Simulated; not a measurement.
# Ni2Ti2O6, r2SCAN: a self-consistent calculation at fixed positions

Program: an electronic-structure code (development build), plane waves with its own PAW datasets. The cell is a slab in vacuum. It was generated, and needn't be a real material.

## Input

Lengths are in Å, energies in eV and positions fractional. Keys for the starting density, mixing and convergence are left out.

```yaml
crystal:
  lattice:
    - [5.288767, 0.0, 0.0]
    - [2.589367, 4.323209, 0.0]
    - [0.0, 0.0, 11.959043]
  atoms:
    - { symbol: Ni, position: [0.029547, 0.075318, 0.35485] }
    - { symbol: Ni, position: [0.36933, 0.396547, 0.309618] }
    - { symbol: Ti, position: [0.041945, 0.052238, 0.103451] }
    - { symbol: Ti, position: [0.698241, 0.739564, 0.164334] }
    - { symbol: O, position: [0.334732, 0.771202, 0.232038] }
    - { symbol: O, position: [0.039211, 0.371179, 0.233133] }
    - { symbol: O, position: [0.723725, 0.065748, 0.233382] }
    - { symbol: O, position: [0.412602, 0.021618, 0.040032] }
    - { symbol: O, position: [0.714963, 0.41539, 0.03772] }
    - { symbol: O, position: [0.014016, 0.716504, 0.037557] }
kpoints:
  mp_grid: { grid: [4, 4, 1], shift: [0.0, 0.0, 0.0] }
magnetization:
  spin_polarized: false
scf:
  occupations: { method: fermi_dirac, width: 0.0897 }
  lower_state_search: "off"
hamiltonian:
  pseudopotentials: { kind: paw }
  xc: r2scan
basis:
  ecutwfc: 500
```

## Result

- Free energy: -20107.8732 eV per cell, -2010.7873 eV per atom (its zero depends on the PAW datasets)
- Energy extrapolated to zero smearing: -20107.7020 eV per cell
- Valence electrons: 96
- k-points at the start of the run: 10
- Spin: not polarised

Electrons near each atom are the smooth valence density's integral over a sphere (radii in Å: Ni 1.38, Ti 1.40, O 0.95). The spheres may overlap, only waves up to 11 Å⁻¹ are summed, and the values aren't ionic charges.

| Atom | Electrons |
|---|---|
| Ni 1 | 17.10 |
| Ni 2 | 17.35 |
| Ti 3 | 11.33 |
| Ti 4 | 11.35 |
| O 5 | 5.66 |
| O 6 | 5.66 |
| O 7 | 5.68 |
| O 8 | 5.48 |
| O 9 | 5.50 |
| O 10 | 5.49 |

Long-wave Fourier components of the smooth valence density, as the integral over the cell of the density times exp(-iG·r), in electrons:

| h k l | d, Å | Re | Im |
|---|---|---|---|
| 0 0 1 | 11.959 | 17.2 | -68.7 |
| 0 0 2 | 5.979 | -19.9 | -2.81 |
| 1 0 0 | 4.537 | 11.7 | -6.72 |
| 1 1 0 | 4.486 | 12.0 | -4.19 |
| 0 1 0 | 4.323 | 10.7 | -9.26 |
| 1 0 1 | 4.242 | -7.41 | 3.68 |
| 1 0 -1 | 4.242 | 6.81 | 16.4 |
| 1 1 1 | 4.200 | -8.18 | -15.1 |
| 1 1 -1 | 4.200 | -7.69 | 2.69 |
| 0 1 1 | 4.066 | -6.47 | 5.61 |
| 0 1 -1 | 4.066 | 10.7 | 17.1 |
| 0 0 3 | 3.986 | 22.4 | -3.22 |
| 1 0 2 | 3.614 | 20.3 | 8.36 |
| 1 0 -2 | 3.614 | -9.94 | 4.62 |

This state isn't known to be the ground state. Spin polarisation was switched off, and a magnetic state may lie much lower.
